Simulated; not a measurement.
# Ti2Ga2Co4H2Y, a composed functional: a self-consistent calculation at fixed positions

Program: an electronic-structure code (development build), plane waves with its own PAW datasets. The cell is a stack of two films. It was generated, and needn't be a real material.

## Input

Lengths are in Å, energies in eV and positions fractional. Keys for the starting density, mixing and convergence are left out.

```yaml
crystal:
  lattice:
    - [3.88391, 0.033886, 0.033851]
    - [1.912609, -3.280092, 0.030088]
    - [0.097232, -0.043656, 11.257554]
  atoms:
    - { symbol: Ti, position: [0.025008, 0.818073, 0.210076], spin: 1.0 }
    - { symbol: Ti, position: [0.379426, 0.12772, 0.545925], spin: -1.0 }
    - { symbol: Ga, position: [0.363344, 0.150676, 0.040379] }
    - { symbol: Ga, position: [0.69176, 0.477009, 0.378539] }
    - { symbol: Co, position: [0.714209, 0.472774, 0.120799], spin: 3.0 }
    - { symbol: Co, position: [0.039106, 0.816242, 0.4576], spin: -3.0 }
    - { symbol: Co, position: [0.362045, 0.143317, 0.292616], spin: 3.0 }
    - { symbol: Co, position: [0.698586, 0.477677, 0.627365], spin: -3.0 }
    - { symbol: H, position: [0.621902, 0.712017, 0.891533] }
    - { symbol: H, position: [0.946188, 0.034922, 0.768941] }
    - { symbol: "Y", position: [0.265026, 0.362044, 0.833662] }
kpoints:
  mp_grid: { grid: [5, 6, 2], shift: [0.5, 0.5, 0.5] }
magnetization:
  spin_polarized: true
scf:
  occupations: { method: methfessel_paxton, width: 0.0111 }
hamiltonian:
  pseudopotentials: { kind: paw }
  xc: { exchange: b88, correlation: lyp }
basis:
  ecutwfc: 420
```

## Result

- Free energy: -37028.1572 eV per cell, -3366.1961 eV per atom (its zero depends on the PAW datasets)
- Energy extrapolated to zero smearing: -37028.1572 eV per cell
- Valence electrons: 131
- k-points at the start of the run: 30
- Spin: collinear, with every site's spin moment under 0.01 μB

Electrons near each atom are the smooth valence density's integral over a sphere (radii in Å: Ti 1.40, Ga 1.40, Co 1.39, H 0.66, Y 1.40). The spheres may overlap, only waves up to 11 Å⁻¹ are summed, and the values aren't ionic charges.

| Atom | Electrons |
|---|---|
| Ti 1 | 11.29 |
| Ti 2 | 11.27 |
| Ga 3 | 12.44 |
| Ga 4 | 12.65 |
| Co 5 | 16.99 |
| Co 6 | 17.06 |
| Co 7 | 17.08 |
| Co 8 | 16.70 |
| H 9 | 0.66 |
| H 10 | 0.65 |
| Y 11 | 8.99 |

Long-wave Fourier components of the smooth valence density, as its integral over the cell times exp(-iG·r), in electrons:

| h k l | d, Å | Re | Im |
|---|---|---|---|
| 0 0 1 | 11.256 | -19.0 | -29.1 |
| 0 0 2 | 5.628 | 5.62 | -11.2 |
| 0 0 3 | 3.752 | -3.04 | -3.40 |
| 1 0 0 | 3.372 | -11.0 | 2.12 |
| 1 1 0 | 3.320 | -6.19 | -10.2 |
| 0 1 0 | 3.297 | -10.9 | -13.8 |
| 1 0 1 | 3.240 | -7.75 | -5.96 |
| 1 0 -1 | 3.220 | -4.50 | -3.23 |
| 1 1 1 | 3.201 | -10.3 | 0.00 |
| 0 1 1 | 3.171 | 0.15 | -18.8 |
| 1 1 -1 | 3.168 | -11.6 | -2.35 |
| 0 1 -1 | 3.157 | -3.52 | -1.59 |
| 1 0 2 | 2.907 | 20.3 | 6.56 |
| 1 1 2 | 2.884 | -17.6 | -4.16 |

This state isn't known to be the ground state.
